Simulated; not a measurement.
# LiCoI2, PBE: a self-consistent calculation at fixed positions

Program: an electronic-structure code (development build), plane waves with its own PAW datasets. The cell is a known structure type with other elements put in, at an estimated volume. It was generated, and needn't be a real material.

## Input

Lengths are in Å, energies in eV and positions fractional. Keys for the starting density, mixing and convergence are left out.

```yaml
crystal:
  lattice:
    - [2.017297, 3.494058, 0.0]
    - [-2.017297, 3.494058, 0.0]
    - [0.0, -2.329372, 6.713148]
  atoms:
    - { symbol: Li, position: [0.0, 0.0, 0.0] }
    - { symbol: Co, position: [0.5, 0.5, 0.5] }
    - { symbol: I, position: [0.2397, 0.2397, 0.7191] }
    - { symbol: I, position: [0.7603, 0.7603, 0.2809] }
kpoints:
  mp_grid: { grid: [5, 5, 3], shift: [0.0, 0.0, 0.0] }
magnetization:
  spin_polarized: false
scf:
  occupations: { method: fermi_dirac }
  lower_state_search: "off"
hamiltonian:
  pseudopotentials: { kind: paw }
  xc: pbe
basis:
  ecutwfc: 420
```

## Result

- Free energy: -20357.1846 eV per cell, -5089.2962 eV per atom (its zero depends on the PAW datasets)
- Energy extrapolated to zero smearing: -20357.0896 eV per cell
- Valence electrons: 54
- k-points at the start of the run: 24
- Spin: not polarised

Electrons near each atom are the smooth valence density's integral over a sphere (radii in Å: Li 1.40, Co 1.39, I 1.40). The spheres may overlap, only waves up to 11 Å⁻¹ are summed, and the values aren't ionic charges.

| Atom | Electrons |
|---|---|
| Li 1 | 2.47 |
| Co 2 | 16.37 |
| I 3 | 15.12 |
| I 4 | 15.12 |

Long-wave Fourier components of the smooth valence density, as its integral over the cell times exp(-iG·r), in electrons:

| h k l | d, Å | Re | Im |
|---|---|---|---|
| 0 0 1 | 6.713 | -19.2 | 0.00 |
| 0 1 0 | 3.443 | -10.1 | 0.00 |
| 1 0 0 | 3.443 | -10.1 | 0.00 |
| 1 1 -1 | 3.443 | -10.1 | 0.00 |
| 0 0 2 | 3.357 | -5.29 | 0.00 |
| 0 1 -1 | 3.301 | -6.56 | 0.00 |
| 1 0 -1 | 3.301 | -6.56 | 0.00 |
| 1 1 0 | 3.301 | -6.56 | 0.00 |
| 0 1 1 | 2.870 | 32.8 | 0.00 |
| 1 0 1 | 2.870 | 32.8 | 0.00 |
| 1 1 -2 | 2.870 | 32.8 | 0.00 |
| 0 1 -2 | 2.639 | -4.42 | 0.00 |
| 1 0 -2 | 2.639 | -4.42 | 0.00 |
| 1 1 1 | 2.639 | -4.42 | 0.00 |

This state isn't known to be the ground state.
